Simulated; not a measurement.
# Tm2O2I2, r2SCAN +U: a self-consistent calculation at fixed positions

Program: an electronic-structure code (development build), plane waves with its own PAW datasets. The cell is strained, with displaced atoms. It was generated, and needn't be a real material.

## Input

Lengths are in Å, energies in eV and positions fractional. Keys for the starting density, mixing and convergence are left out.

```yaml
crystal:
  lattice:
    - [3.90697, 0.038472, 0.014081]
    - [0.038472, 3.7919, -0.073065]
    - [0.033201, -0.172279, 9.096462]
  atoms:
    - { symbol: Tm, position: [0.006987, 0.503914, 0.124255], spin: 2.0 }
    - { symbol: Tm, position: [0.512833, 0.994932, 0.87672], spin: -2.0 }
    - { symbol: O, position: [0.992046, 0.007732, 0.004594] }
    - { symbol: O, position: [0.509617, 0.51132, 0.995125] }
    - { symbol: I, position: [0.001997, 0.502077, 0.682669] }
    - { symbol: I, position: [0.497469, 0.991497, 0.317072] }
kpoints:
  mp_grid: { grid: [5, 5, 2], shift: [0.5, 0.5, 0.0] }
magnetization:
  spin_polarized: true
scf:
  occupations: { method: fermi_dirac }
hamiltonian:
  pseudopotentials: { kind: paw }
  xc: r2scan
  hubbard:
    projectors: atomic
    sites: [{ species: Tm, l: f, u_eff: 4.91 }]
    double_counting: amf
basis:
  ecutwfc: 500
```

## Result

- Free energy: -42057.0635 eV per cell, -7009.5106 eV per atom (its zero depends on the PAW datasets)
- Energy extrapolated to zero smearing: -42057.0635 eV per cell
- Valence electrons: 92
- k-points at the start of the run: 26
- Spin: collinear
- Total spin moment of the cell: about 0.0 μB

Electrons near each atom are the smooth valence density's integral over a sphere (radii in Å: Tm 1.40, O 0.95, I 1.40). The spheres may overlap, only waves up to 11 Å⁻¹ are summed, and the values aren't ionic charges. The spin moments are the program's own, from other spheres that don't overlap.

| Atom | Electrons | Spin moment, μB |
|---|---|---|
| Tm 1 | 20.81 | 1.99 |
| Tm 2 | 20.83 | -1.99 |
| O 3 | 5.81 | 0.00 |
| O 4 | 5.81 | 0.00 |
| I 5 | 15.19 | 0.01 |
| I 6 | 15.20 | -0.01 |

Long-wave Fourier components of the smooth valence density, as its integral over the cell times exp(-iG·r), in electrons:

| h k l | d, Å | Re | Im |
|---|---|---|---|
| 0 0 1 | 9.091 | 29.6 | -0.09 |
| 0 0 2 | 4.546 | -6.11 | -0.02 |
| 1 0 0 | 3.906 | 0.04 | 0.88 |
| 0 1 0 | 3.789 | -0.01 | 1.93 |
| 1 0 1 | 3.599 | -1.59 | -1.71 |
| 1 0 -1 | 3.579 | 1.46 | 4.02 |
| 0 1 -1 | 3.546 | -0.23 | -1.88 |
| 0 1 1 | 3.451 | 0.43 | 2.94 |
| 0 0 3 | 3.030 | 6.94 | 0.27 |
| 1 0 2 | 2.974 | -2.06 | -45.8 |
| 0 1 -2 | 2.967 | 0.62 | -45.7 |
| 1 0 -2 | 2.951 | 1.74 | 47.0 |
| 0 1 2 | 2.857 | -0.25 | 43.9 |
| 1 1 0 | 2.748 | -39.4 | 0.77 |

This state isn't known to be the ground state. An open f shell has many self-consistent states, and a run often ends in a higher one.
